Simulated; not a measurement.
# Ag6Se4Rb2, r2SCAN: a self-consistent calculation at fixed positions

Program: an electronic-structure code (development build), plane waves with its own PAW datasets. The cell is strained, with displaced atoms. It was generated, and needn't be a real material.

## Input

Lengths are in Å, energies in eV and positions fractional. Keys for the starting density, mixing and convergence are left out.

```yaml
crystal:
  lattice:
    - [-0.000735, 4.567516, -0.018243]
    - [8.537338, -2.285147, 0.049503]
    - [3.641224, 0.032905, -8.33447]
  atoms:
    - { symbol: Ag, position: [0.045147, 0.106199, 0.616369] }
    - { symbol: Ag, position: [0.932254, 0.907431, 0.391867] }
    - { symbol: Se, position: [0.5394, 0.989662, 0.784704] }
    - { symbol: Se, position: [0.459681, 0.943411, 0.224175] }
    - { symbol: Ag, position: [0.610721, 0.209879, 0.332932] }
    - { symbol: Ag, position: [0.432034, 0.821318, 0.669819] }
    - { symbol: Ag, position: [0.701755, 0.377645, 0.556302] }
    - { symbol: Ag, position: [0.311118, 0.630261, 0.454785] }
    - { symbol: Se, position: [0.226026, 0.408428, 0.278166] }
    - { symbol: Se, position: [0.786758, 0.632573, 0.679209] }
    - { symbol: Rb, position: [0.106197, 0.230404, 0.963298] }
    - { symbol: Rb, position: [0.871653, 0.744514, 0.022117] }
kpoints:
  mp_grid: { grid: [4, 3, 2], shift: [0.5, 0.0, 0.0] }
magnetization:
  spin_polarized: false
scf:
  occupations: { method: gaussian, width: 0.0141 }
  lower_state_search: "off"
hamiltonian:
  pseudopotentials: { kind: paw }
  xc: r2scan
basis:
  ecutwfc: 500
```

## Result

- Free energy: -74096.0397 eV per cell, -6174.6700 eV per atom (its zero depends on the PAW datasets)
- Energy extrapolated to zero smearing: -74096.0397 eV per cell
- Valence electrons: 196
- k-points at the start of the run: 12
- Spin: not polarised

Electrons near each atom are the smooth valence density's integral over a sphere (radii in Å: Ag 1.40, Se 1.40, Rb 1.40). The spheres may overlap, only waves up to 11 Å⁻¹ are summed, and the values aren't ionic charges.

| Atom | Electrons |
|---|---|
| Ag 1 | 17.98 |
| Ag 2 | 17.99 |
| Se 3 | 15.50 |
| Se 4 | 15.02 |
| Ag 5 | 17.93 |
| Ag 6 | 18.43 |
| Ag 7 | 17.88 |
| Ag 8 | 17.94 |
| Se 9 | 14.88 |
| Se 10 | 14.97 |
| Rb 11 | 7.44 |
| Rb 12 | 7.47 |

Long-wave Fourier components of the smooth valence density, as its integral over the cell times exp(-iG·r), in electrons:

| h k l | d, Å | Re | Im |
|---|---|---|---|
| 0 0 1 | 8.351 | -66.8 | 1.26 |
| 0 1 0 | 7.839 | 23.1 | 7.44 |
| 0 1 1 | 7.350 | -9.97 | 4.57 |
| 0 1 -1 | 4.839 | 24.9 | -6.88 |
| 0 1 2 | 4.498 | -17.0 | 3.00 |
| 1 -1 0 | 4.389 | -12.7 | 11.0 |
| 1 0 0 | 4.381 | -19.3 | 6.36 |
| 0 2 1 | 4.255 | 20.0 | 0.16 |
| 0 0 2 | 4.176 | -20.5 | -4.89 |
| 1 0 1 | 4.083 | -14.7 | -5.48 |
| 1 -1 -1 | 4.062 | -3.15 | -2.03 |
| 0 2 0 | 3.920 | 2.07 | 10.7 |
| 1 -1 1 | 3.730 | 5.04 | 2.50 |
| 1 0 -1 | 3.704 | 18.4 | -6.13 |

This state isn't known to be the ground state.
